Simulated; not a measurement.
# La6Sb2O6, r2SCAN: a self-consistent calculation at fixed positions

Program: an electronic-structure code (development build), plane waves with its own PAW datasets. The cell matches entry 4102587 of the Crystallography Open Database, at 1.006 times its volume per atom.

## Input

Lengths are in Å, energies in eV and positions fractional. Keys for the starting density, mixing and convergence are left out.

```yaml
crystal:
  lattice:
    - [0.0, 4.112742, 0.0]
    - [6.941067, -2.056371, 0.0]
    - [-1.030911, 2.056371, -10.862549]
  atoms:
    - { symbol: La, position: [0.61891, 0.79292, 0.5551] }
    - { symbol: La, position: [0.38109, 0.20708, 0.4449] }
    - { symbol: La, position: [0.62741, 0.35633, 0.10151] }
    - { symbol: La, position: [0.37259, 0.64367, 0.89849] }
    - { symbol: La, position: [0.15413, 0.10214, 0.79388] }
    - { symbol: La, position: [0.84587, 0.89786, 0.20612] }
    - { symbol: Sb, position: [0.12196, 0.56169, 0.31777] }
    - { symbol: Sb, position: [0.87804, 0.43831, 0.68223] }
    - { symbol: O, position: [0.1891, 0.9672, 0.589] }
    - { symbol: O, position: [0.8109, 0.0328, 0.411] }
    - { symbol: O, position: [0.4367, 0.0751, 0.2017] }
    - { symbol: O, position: [0.5633, 0.9249, 0.7983] }
    - { symbol: O, position: [0.1614, 0.3105, 0.9877] }
    - { symbol: O, position: [0.8386, 0.6895, 0.0123] }
kpoints:
  mp_grid: { grid: [5, 3, 2], shift: [0.0, 0.5, 0.5] }
magnetization:
  spin_polarized: false
scf:
  occupations: { method: fermi_dirac }
  lower_state_search: "off"
hamiltonian:
  pseudopotentials: { kind: paw }
  xc: r2scan
basis:
  ecutwfc: 500
```

## Result

- Free energy: -54025.4166 eV per cell, -3858.9583 eV per atom (its zero depends on the PAW datasets)
- Energy extrapolated to zero smearing: -54025.4147 eV per cell
- Valence electrons: 132
- k-points at the start of the run: 15
- Spin: not polarised

Electrons near each atom are the smooth valence density's integral over a sphere (radii in Å: La 1.40, Sb 1.40, O 0.95). The spheres may overlap, only waves up to 11 Å⁻¹ are summed, and the values aren't ionic charges.

| Atom | Electrons |
|---|---|
| La 1 | 8.17 |
| La 2 | 8.17 |
| La 3 | 8.24 |
| La 4 | 8.24 |
| La 5 | 8.24 |
| La 6 | 8.24 |
| Sb 7 | 13.26 |
| Sb 8 | 13.26 |
| O 9 | 5.74 |
| O 10 | 5.74 |
| O 11 | 5.70 |
| O 12 | 5.70 |
| O 13 | 5.69 |
| O 14 | 5.69 |

Long-wave Fourier components of the smooth valence density, as its integral over the cell times exp(-iG·r), in electrons:

| h k l | d, Å | Re | Im |
|---|---|---|---|
| 0 0 1 | 10.863 | -3.96 | 0.00 |
| 0 1 -1 | 6.097 | -9.59 | 0.00 |
| 0 1 1 | 5.596 | -9.08 | 0.00 |
| 0 0 2 | 5.431 | -6.92 | 0.00 |
| 0 1 -2 | 4.481 | 1.94 | 0.00 |
| 0 1 2 | 4.087 | -4.94 | 0.00 |
| 1 0 0 | 3.897 | 5.60 | 0.00 |
| 1 -1 1 | 3.897 | 5.60 | 0.00 |
| 1 0 1 | 3.860 | -4.32 | 0.00 |
| 1 -1 0 | 3.860 | -4.32 | 0.00 |
| 0 0 3 | 3.621 | 6.01 | 0.00 |
| 1 0 -1 | 3.502 | -2.98 | 0.00 |
| 1 -1 2 | 3.502 | -2.98 | 0.00 |
| 0 2 0 | 3.455 | 14.0 | 0.00 |

This state isn't known to be the ground state.
